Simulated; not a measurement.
# La2Mg4, PBE: a self-consistent calculation at fixed positions

Program: an electronic-structure code (development build), plane waves with its own PAW datasets. The cell is strained, with displaced atoms. It was generated, and needn't be a real material.

## Input

Lengths are in Å, energies in eV and positions fractional. Keys for the starting density, mixing and convergence are left out.

```yaml
crystal:
  lattice:
    - [-0.027114, 4.442138, 4.471134]
    - [4.395403, 0.005046, 4.438973]
    - [4.420385, 4.43496, -0.019936]
  atoms:
    - { symbol: La, position: [0.175547, 0.127782, 0.141745] }
    - { symbol: La, position: [0.88819, 0.836799, 0.882121] }
    - { symbol: Mg, position: [0.534448, 0.429325, 0.465429] }
    - { symbol: Mg, position: [0.959444, 0.440135, 0.541972] }
    - { symbol: Mg, position: [0.546066, 0.49559, 0.028315] }
    - { symbol: Mg, position: [0.45464, 0.061476, 0.522284] }
kpoints:
  mp_grid: { grid: [4, 4, 4], shift: [0.5, 0.5, 0.0] }
magnetization:
  spin_polarized: false
scf:
  occupations: { method: gaussian, width: 0.0128 }
  lower_state_search: "off"
hamiltonian:
  pseudopotentials: { kind: paw }
  xc: pbe
basis:
  ecutwfc: 420
```

## Result

- Free energy: -20194.4493 eV per cell, -3365.7416 eV per atom (its zero depends on the PAW datasets)
- Energy extrapolated to zero smearing: -20194.4492 eV per cell
- Valence electrons: 62
- k-points at the start of the run: 32
- Spin: not polarised

Electrons near each atom are the smooth valence density's integral over a sphere (radii in Å: La 1.40, Mg 1.40). The spheres may overlap, only waves up to 11 Å⁻¹ are summed, and the values aren't ionic charges.

| Atom | Electrons |
|---|---|
| La 1 | 8.19 |
| La 2 | 8.18 |
| Mg 3 | 9.04 |
| Mg 4 | 8.92 |
| Mg 5 | 8.97 |
| Mg 6 | 8.99 |

Long-wave Fourier components of the smooth valence density, as its integral over the cell times exp(-iG·r), in electrons:

| h k l | d, Å | Re | Im |
|---|---|---|---|
| 1 0 0 | 5.153 | -7.65 | 2.26 |
| 0 0 1 | 5.142 | -6.67 | -0.71 |
| 1 1 1 | 5.112 | 3.64 | -4.27 |
| 0 1 0 | 5.104 | -7.49 | -9.43 |
| 1 1 0 | 4.465 | -2.11 | -4.12 |
| 1 0 1 | 4.436 | -1.09 | 5.55 |
| 0 1 1 | 4.421 | -2.70 | 11.4 |
| 1 0 -1 | 3.160 | 8.11 | -3.87 |
| 2 1 1 | 3.151 | -6.97 | 13.2 |
| 0 1 -1 | 3.143 | 7.01 | 7.79 |
| 1 -1 0 | 3.132 | 7.74 | -12.9 |
| 1 1 2 | 3.131 | -10.1 | 4.01 |
| 1 2 1 | 3.123 | -9.21 | -0.19 |
| 2 1 0 | 2.699 | -15.8 | 1.14 |

This state isn't known to be the ground state.
